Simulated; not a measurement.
# PdVO2, r2SCAN0: a self-consistent calculation at fixed positions

Program: an electronic-structure code (development build), plane waves with its own PAW datasets. The cell is a known structure type with other elements put in, at an estimated volume. It was generated, and needn't be a real material.

## Input

Lengths are in Å, energies in eV and positions fractional. Keys for the starting density, mixing and convergence are left out.

```yaml
crystal:
  lattice:
    - [1.47158411, 2.54885595, 0.0]
    - [-1.47158411, 2.54885595, 0.0]
    - [0.0, -1.69923764, 6.16565382]
  atoms:
    - { symbol: Pd, position: [0.0, 0.0, 0.0], spin: 1.0 }
    - { symbol: V, position: [0.5, 0.5, 0.5], spin: 2.0 }
    - { symbol: O, position: [0.11215, 0.11215, 0.33645] }
    - { symbol: O, position: [0.88785, 0.88785, 0.66355] }
kpoints:
  mp_grid: { grid: [7, 7, 3], shift: [0, 0, 0] }
magnetization:
  spin_polarized: true
scf:
  occupations: { method: fermi_dirac }
hamiltonian:
  pseudopotentials: { kind: paw }
  xc: r2scan0
basis:
  ecutwfc: 500
```

## Result

- Free energy: -11038.7003 eV per cell, -2759.6751 eV per atom (its zero depends on the PAW datasets)
- Energy extrapolated to zero smearing: -11038.6974 eV per cell
- Valence electrons: 43
- k-points at the start of the run: 44
- Spin: collinear
- Total spin moment of the cell: about 2.2 μB

Electrons near each atom are the smooth valence density's integral over a sphere (radii in Å: Pd 1.40, V 1.40, O 0.95). The spheres may overlap, only waves up to 11 Å⁻¹ are summed, and the values aren't ionic charges. The spin moments are the program's own, from other spheres that don't overlap.

| Atom | Electrons | Spin moment, μB |
|---|---|---|
| Pd 1 | 17.21 | 0.26 |
| V 2 | 13.08 | 1.51 |
| O 3 | 5.85 | 0.02 |
| O 4 | 5.85 | 0.02 |

Long-wave Fourier components of the smooth valence density, as its integral over the cell times exp(-iG·r), in electrons:

| h k l | d, Å | Re | Im |
|---|---|---|---|
| 0 0 1 | 6.166 | -1.14 | 0.00 |
| 0 0 2 | 3.083 | 16.1 | 0.00 |
| 0 1 0 | 2.525 | 8.75 | 0.00 |
| 1 0 0 | 2.525 | 8.75 | 0.00 |
| 1 1 -1 | 2.525 | 8.75 | 0.00 |
| 0 1 -1 | 2.457 | 17.8 | 0.00 |
| 1 0 -1 | 2.457 | 17.8 | 0.00 |
| 1 1 0 | 2.457 | 17.8 | 0.00 |
| 0 1 1 | 2.232 | 8.44 | 0.00 |
| 1 0 1 | 2.232 | 8.44 | 0.00 |
| 1 1 -2 | 2.232 | 8.44 | 0.00 |
| 0 1 -2 | 2.099 | -4.09 | 0.00 |
| 1 0 -2 | 2.099 | -4.09 | 0.00 |
| 1 1 1 | 2.099 | -4.09 | 0.00 |

This state isn't known to be the ground state. A hybrid can settle in a wrong state on a partly filled d or f shell, so these values are doubtful.
